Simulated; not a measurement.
# Sr6Ge4N4, PBE: a self-consistent calculation at fixed positions

Program: an electronic-structure code (development build), plane waves with its own PAW datasets. The cell is strained, with displaced atoms. It was generated, and needn't be a real material.

## Input

Lengths are in Å, energies in eV and positions fractional. Keys for the starting density, mixing and convergence are left out.

```yaml
crystal:
  lattice:
    - [8.821215, -0.048903, -0.025244]
    - [-0.021024, 3.781014, 0.017023]
    - [-3.618733, 0.059022, 8.696107]
  atoms:
    - { symbol: Sr, position: [0.346217, 0.278775, 0.93697] }
    - { symbol: Sr, position: [0.686449, 0.739657, 0.041656] }
    - { symbol: Sr, position: [0.515848, 0.243872, 0.675358] }
    - { symbol: Sr, position: [0.4843, 0.783338, 0.32248] }
    - { symbol: Sr, position: [0.118988, 0.236882, 0.345509] }
    - { symbol: Sr, position: [0.887001, 0.777309, 0.666065] }
    - { symbol: Ge, position: [0.766657, 0.230363, 0.389237] }
    - { symbol: Ge, position: [0.242278, 0.756836, 0.638173] }
    - { symbol: Ge, position: [0.936252, 0.230064, 0.943496] }
    - { symbol: Ge, position: [0.070399, 0.710202, 0.058969] }
    - { symbol: "N", position: [0.695741, 0.222632, 0.515508] }
    - { symbol: "N", position: [0.322554, 0.711132, 0.493308] }
    - { symbol: "N", position: [0.578355, 0.234625, 0.182565] }
    - { symbol: "N", position: [0.393063, 0.713833, 0.819157] }
kpoints:
  mp_grid: { grid: [3, 5, 2], shift: [0.0, 0.5, 0.5] }
magnetization:
  spin_polarized: false
scf:
  occupations: { method: fermi_dirac }
  lower_state_search: "off"
hamiltonian:
  pseudopotentials: { kind: paw }
  xc: pbe
basis:
  ecutwfc: 420
```

## Result

- Free energy: -39985.7962 eV per cell, -2856.1283 eV per atom (its zero depends on the PAW datasets)
- Energy extrapolated to zero smearing: -39985.7471 eV per cell
- Valence electrons: 136
- k-points at the start of the run: 15
- Spin: not polarised

Electrons near each atom are the smooth valence density's integral over a sphere (radii in Å: Sr 1.40, Ge 1.40, N 1.02). The spheres may overlap, only waves up to 11 Å⁻¹ are summed, and the values aren't ionic charges.

| Atom | Electrons |
|---|---|
| Sr 1 | 8.41 |
| Sr 2 | 8.13 |
| Sr 3 | 8.18 |
| Sr 4 | 8.20 |
| Sr 5 | 8.13 |
| Sr 6 | 8.18 |
| Ge 7 | 14.33 |
| Ge 8 | 14.17 |
| Ge 9 | 13.27 |
| Ge 10 | 13.25 |
| N 11 | 5.23 |
| N 12 | 4.93 |
| N 13 | 4.78 |
| N 14 | 5.10 |

Long-wave Fourier components of the smooth valence density, as its integral over the cell times exp(-iG·r), in electrons:

| h k l | d, Å | Re | Im |
|---|---|---|---|
| 0 0 1 | 8.685 | -0.15 | 3.06 |
| 1 0 0 | 8.134 | 1.60 | -0.49 |
| 1 0 -1 | 7.577 | 2.01 | -0.33 |
| 1 0 1 | 5.043 | 25.5 | -1.46 |
| 1 0 -2 | 4.650 | 24.5 | 5.45 |
| 2 0 -1 | 4.393 | 47.4 | 1.82 |
| 0 0 2 | 4.343 | 17.2 | 0.97 |
| 2 0 0 | 4.067 | -2.39 | 3.29 |
| 2 0 -2 | 3.788 | 8.66 | 0.20 |
| 0 1 0 | 3.781 | 1.19 | -0.51 |
| 0 1 1 | 3.478 | -14.5 | 0.94 |
| 0 1 -1 | 3.455 | 4.50 | 2.48 |
| 1 -1 0 | 3.437 | -25.0 | 5.13 |
| 1 1 0 | 3.420 | 24.9 | 5.59 |

This state isn't known to be the ground state.
